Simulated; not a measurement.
# La4Sn2Ni4, a composed functional: a self-consistent calculation at fixed positions

Program: an electronic-structure code (development build), plane waves with its own PAW datasets. The cell is a known structure type with other elements put in, then strained and with its atoms displaced. It was generated, and needn't be a real material.

## Input

Lengths are in Å, energies in eV and positions fractional. Keys for the starting density, mixing and convergence are left out.

```yaml
crystal:
  lattice:
    - [7.674205, 0.01166, -0.030536]
    - [0.01166, 7.780071, -0.04485]
    - [-0.014552, -0.021373, 3.747072]
  atoms:
    - { symbol: La, position: [0.140675, 0.66648, 0.494324] }
    - { symbol: La, position: [0.350015, 0.195465, 0.547234] }
    - { symbol: La, position: [0.856379, 0.33061, 0.462345] }
    - { symbol: La, position: [0.678232, 0.856886, 0.466907] }
    - { symbol: Sn, position: [0.972274, 0.982962, 0.98916] }
    - { symbol: Sn, position: [0.528807, 0.50283, 0.92147] }
    - { symbol: Ni, position: [0.382103, 0.871394, 0.031959] }
    - { symbol: Ni, position: [0.14159, 0.352467, 0.026844] }
    - { symbol: Ni, position: [0.62153, 0.11961, 0.996655] }
    - { symbol: Ni, position: [0.88383, 0.633559, 0.018461] }
kpoints:
  mp_grid: { grid: [3, 3, 5], shift: [0.0, 0.5, 0.5] }
magnetization:
  spin_polarized: false
scf:
  occupations: { method: fermi_dirac, width: 0.027 }
  lower_state_search: "off"
hamiltonian:
  pseudopotentials: { kind: paw }
  xc: { exchange: r2scan, correlation: pbesol }
basis:
  ecutwfc: 500
```

## Result

- Free energy: -60597.1056 eV per cell, -6059.7106 eV per atom (its zero depends on the PAW datasets)
- Energy extrapolated to zero smearing: -60597.0961 eV per cell
- Valence electrons: 144
- k-points at the start of the run: 23
- Spin: not polarised

Electrons near each atom are the smooth valence density's integral over a sphere (radii in Å: La 1.40, Sn 1.40, Ni 1.38). The spheres may overlap, only waves up to 11 Å⁻¹ are summed, and the values aren't ionic charges.

| Atom | Electrons |
|---|---|
| La 1 | 8.35 |
| La 2 | 8.37 |
| La 3 | 8.32 |
| La 4 | 8.40 |
| Sn 5 | 12.33 |
| Sn 6 | 12.27 |
| Ni 7 | 17.47 |
| Ni 8 | 17.66 |
| Ni 9 | 17.70 |
| Ni 10 | 17.72 |

Long-wave Fourier components of the smooth valence density, as its integral over the cell times exp(-iG·r), in electrons:

| h k l | d, Å | Re | Im |
|---|---|---|---|
| 0 1 0 | 7.780 | 2.32 | -0.23 |
| 1 0 0 | 7.674 | 0.64 | 3.83 |
| 1 1 0 | 5.471 | -20.9 | 6.14 |
| 1 -1 0 | 5.455 | -13.4 | 0.30 |
| 0 2 0 | 3.890 | 2.42 | 3.17 |
| 2 0 0 | 3.837 | 11.4 | 0.97 |
| 0 0 1 | 3.747 | 56.1 | -2.73 |
| 1 2 0 | 3.474 | 21.9 | 8.07 |
| 1 -2 0 | 3.465 | -31.1 | 8.83 |
| 2 1 0 | 3.445 | -26.3 | 8.26 |
| 2 -1 0 | 3.437 | 27.6 | -0.51 |
| 0 1 -1 | 3.391 | 0.65 | 3.72 |
| 1 0 -1 | 3.377 | -0.35 | 7.14 |
| 0 1 1 | 3.361 | 6.13 | -1.07 |

This state isn't known to be the ground state.
